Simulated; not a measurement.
# Sn2Sc2O8, r2SCAN: a self-consistent calculation at fixed positions

Program: an electronic-structure code (development build), plane waves with its own PAW datasets. The cell is a known structure type with other elements put in, at an estimated volume. It was generated, and needn't be a real material.

## Input

Lengths are in Å, energies in eV and positions fractional. Keys for the starting density, mixing and convergence are left out.

```yaml
crystal:
  lattice:
    - [0.0, 5.101388, 0.0]
    - [5.101388, 0.0, 0.0]
    - [2.550694, 2.550694, -5.632197]
  atoms:
    - { symbol: Sn, position: [0.0, 0.0, 0.0] }
    - { symbol: Sn, position: [0.75, 0.25, 0.5] }
    - { symbol: Sc, position: [0.5, 0.5, 0.0] }
    - { symbol: Sc, position: [0.25, 0.75, 0.5] }
    - { symbol: O, position: [0.19, 0.35, 0.84] }
    - { symbol: O, position: [0.1, 0.22, 0.34] }
    - { symbol: O, position: [0.97, 0.81, 0.84] }
    - { symbol: O, position: [0.56, 0.44, 0.34] }
    - { symbol: O, position: [0.56, 0.9, 0.66] }
    - { symbol: O, position: [0.65, 0.03, 0.16] }
    - { symbol: O, position: [0.78, 0.44, 0.66] }
    - { symbol: O, position: [0.19, 0.81, 0.16] }
kpoints:
  mp_grid: { grid: [4, 4, 3], shift: [0.0, 0.0, 0.5] }
magnetization:
  spin_polarized: false
scf:
  occupations: { method: gaussian, width: 0.0177 }
  lower_state_search: "off"
hamiltonian:
  pseudopotentials: { kind: paw }
  xc: r2scan
basis:
  ecutwfc: 500
```

## Result

- Free energy: -20903.0166 eV per cell, -1741.9180 eV per atom (its zero depends on the PAW datasets)
- Energy extrapolated to zero smearing: -20903.0158 eV per cell
- Valence electrons: 98
- k-points at the start of the run: 26
- Spin: not polarised

Electrons near each atom are the smooth valence density's integral over a sphere (radii in Å: Sn 1.40, Sc 1.40, O 0.95). The spheres may overlap, only waves up to 11 Å⁻¹ are summed, and the values aren't ionic charges.

| Atom | Electrons |
|---|---|
| Sn 1 | 14.82 |
| Sn 2 | 14.82 |
| Sc 3 | 9.19 |
| Sc 4 | 9.19 |
| O 5 | 5.82 |
| O 6 | 5.82 |
| O 7 | 5.82 |
| O 8 | 5.82 |
| O 9 | 5.82 |
| O 10 | 5.82 |
| O 11 | 5.82 |
| O 12 | 5.82 |

Long-wave Fourier components of the smooth valence density, as its integral over the cell times exp(-iG·r), in electrons:

| h k l | d, Å | Re | Im |
|---|---|---|---|
| 0 1 0 | 4.647 | 3.87 | -3.87 |
| 0 1 1 | 4.647 | 3.87 | 3.87 |
| 1 0 0 | 4.647 | 3.87 | 3.87 |
| 1 0 1 | 4.647 | 3.87 | -3.87 |
| 1 1 0 | 3.038 | 26.8 | 0.00 |
| 1 1 2 | 3.038 | 26.8 | 0.00 |
| 1 -1 1 | 3.038 | 26.8 | 0.00 |
| 1 -1 -1 | 3.038 | 26.8 | 0.00 |
| 0 1 2 | 3.024 | 10.5 | -10.5 |
| 0 1 -1 | 3.024 | 10.5 | 10.5 |
| 1 0 2 | 3.024 | 10.5 | 10.5 |
| 1 0 -1 | 3.024 | 10.5 | -10.5 |
| 0 0 2 | 2.816 | 12.1 | 0.00 |
| 0 2 1 | 2.551 | 12.2 | 0.00 |

This state isn't known to be the ground state.
